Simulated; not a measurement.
# Ta4Sn8, PBE with spin-orbit coupling: a self-consistent calculation at fixed positions

Program: an electronic-structure code (development build), plane waves with its own PAW datasets. The cell matches entry 1527604 of the Crystallography Open Database, at 0.997 times its volume per atom.

## Input

Lengths are in Å, energies in eV and positions fractional. Keys for the starting density, mixing and convergence are left out.

```yaml
crystal:
  lattice:
    - [0.0, 5.622462, 0.0]
    - [0.0, -2.811231, 9.579065]
    - [4.895678, 2.811231, 0.0]
  atoms:
    - { symbol: Ta, position: [0.126, 0.252, 0.0] }
    - { symbol: Ta, position: [0.874, 0.748, 0.0] }
    - { symbol: Ta, position: [0.124, 0.248, 0.5] }
    - { symbol: Ta, position: [0.376, 0.752, 0.5] }
    - { symbol: Sn, position: [0.833, 0.0, 0.334] }
    - { symbol: Sn, position: [0.167, 0.0, 0.666] }
    - { symbol: Sn, position: [0.417, 0.5, 0.166] }
    - { symbol: Sn, position: [0.083, 0.5, 0.834] }
    - { symbol: Sn, position: [0.417, 0.834, 0.0] }
    - { symbol: Sn, position: [0.583, 0.166, 0.0] }
    - { symbol: Sn, position: [0.833, 0.666, 0.5] }
    - { symbol: Sn, position: [0.667, 0.334, 0.5] }
kpoints:
  mp_grid: { grid: [4, 2, 4], shift: [0.0, 0.5, 0.5] }
magnetization:
  noncollinear: true
  spin_orbit: true
scf:
  occupations: { method: fermi_dirac, width: 0.0169 }
hamiltonian:
  pseudopotentials: { kind: paw_fr }
  xc: pbe
basis:
  ecutwfc: 420
```

## Result

- Free energy: -88030.3067 eV per cell, -7335.8589 eV per atom (its zero depends on the PAW datasets)
- Energy extrapolated to zero smearing: -88030.3042 eV per cell
- Valence electrons: 164
- k-points at the start of the run: 10
- Spin: spinor wavefunctions, with every site's spin moment under 0.01 μB

Electrons near each atom are the smooth valence density's integral over a sphere (radii in Å: Ta 1.40, Sn 1.40). The spheres may overlap, only waves up to 11 Å⁻¹ are summed, and the values aren't ionic charges.

| Atom | Electrons |
|---|---|
| Ta 1 | 11.29 |
| Ta 2 | 11.29 |
| Ta 3 | 11.29 |
| Ta 4 | 11.29 |
| Sn 5 | 12.35 |
| Sn 6 | 12.35 |
| Sn 7 | 12.35 |
| Sn 8 | 12.35 |
| Sn 9 | 12.34 |
| Sn 10 | 12.34 |
| Sn 11 | 12.34 |
| Sn 12 | 12.34 |

Long-wave Fourier components of the smooth valence density, as its integral over the cell times exp(-iG·r), in electrons:

| h k l | d, Å | Re | Im |
|---|---|---|---|
| 0 2 0 | 4.790 | -16.7 | 0.00 |
| 1 0 0 | 4.725 | 5.55 | -5.55 |
| 1 0 1 | 4.725 | 5.55 | 5.55 |
| 1 -1 0 | 4.725 | 5.55 | 5.55 |
| 1 -1 1 | 4.725 | 5.55 | -5.55 |
| 0 1 1 | 4.359 | -0.43 | 0.00 |
| 0 1 -1 | 4.359 | -0.43 | 0.00 |
| 1 1 0 | 3.875 | -2.57 | -2.57 |
| 1 1 1 | 3.875 | -2.57 | 2.57 |
| 1 -2 0 | 3.875 | -2.56 | 2.56 |
| 1 -2 1 | 3.875 | -2.56 | -2.56 |
| 1 2 0 | 3.013 | 13.2 | -13.2 |
| 1 2 1 | 3.013 | 13.2 | 13.2 |
| 1 -3 0 | 3.013 | 13.2 | 13.2 |

This state isn't known to be the ground state.
